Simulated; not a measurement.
# Hg2Br2Se2, PBE: a self-consistent calculation at fixed positions

Program: an electronic-structure code (development build), plane waves with its own PAW datasets. The cell is a known structure type with other elements put in, at an estimated volume. It was generated, and needn't be a real material.

## Input

Lengths are in Å, energies in eV and positions fractional. Keys for the starting density, mixing and convergence are left out.

```yaml
crystal:
  lattice:
    - [6.380692, 0.0, 0.0]
    - [0.0, 4.373283, 0.0]
    - [-0.207296, 0.0, 8.928514]
  atoms:
    - { symbol: Hg, position: [0.049, 0.25, 0.202] }
    - { symbol: Hg, position: [0.951, 0.75, 0.798] }
    - { symbol: Br, position: [0.737, 0.25, 0.027] }
    - { symbol: Br, position: [0.263, 0.75, 0.973] }
    - { symbol: Se, position: [0.351, 0.25, 0.364] }
    - { symbol: Se, position: [0.649, 0.75, 0.636] }
kpoints:
  mp_grid: { grid: [3, 4, 2], shift: [0.5, 0.0, 0.0] }
magnetization:
  spin_polarized: false
scf:
  occupations: { method: gaussian, width: 0.2174 }
  lower_state_search: "off"
hamiltonian:
  pseudopotentials: { kind: paw }
  xc: pbe
total_charge: -1
basis:
  ecutwfc: 420
```

## Result

- Free energy: -44127.9799 eV per cell, -7354.6633 eV per atom (its zero depends on the PAW datasets)
- Energy extrapolated to zero smearing: -44127.9282 eV per cell
- Valence electrons: 87
- k-points at the start of the run: 12
- Spin: not polarised

Electrons near each atom are the smooth valence density's integral over a sphere (radii in Å: Hg 1.40, Br 1.40, Se 1.40). The spheres may overlap, only waves up to 11 Å⁻¹ are summed, and the values aren't ionic charges.

| Atom | Electrons |
|---|---|
| Hg 1 | 18.65 |
| Hg 2 | 18.65 |
| Br 3 | 6.10 |
| Br 4 | 6.10 |
| Se 5 | 14.91 |
| Se 6 | 14.91 |

Long-wave Fourier components of the smooth valence density, as its integral over the cell times exp(-iG·r), in electrons:

| h k l | d, Å | Re | Im |
|---|---|---|---|
| 0 0 1 | 8.928 | 3.60 | 0.00 |
| 1 0 0 | 6.379 | 15.5 | 0.00 |
| 1 0 -1 | 5.248 | 44.4 | 0.00 |
| 1 0 1 | 5.134 | -5.47 | 0.00 |
| 0 0 2 | 4.464 | -20.8 | 0.00 |
| 0 1 1 | 3.928 | -48.9 | 0.00 |
| 0 1 -1 | 3.928 | 48.9 | 0.00 |
| 1 0 -2 | 3.698 | -38.2 | 0.00 |
| 1 0 2 | 3.618 | -3.65 | 0.00 |
| 1 1 0 | 3.607 | -20.6 | 0.00 |
| 1 -1 0 | 3.607 | 20.6 | 0.00 |
| 1 1 -1 | 3.360 | 30.9 | 0.00 |
| 1 -1 -1 | 3.360 | -30.9 | 0.00 |
| 1 1 1 | 3.329 | 2.36 | 0.00 |

This state isn't known to be the ground state.
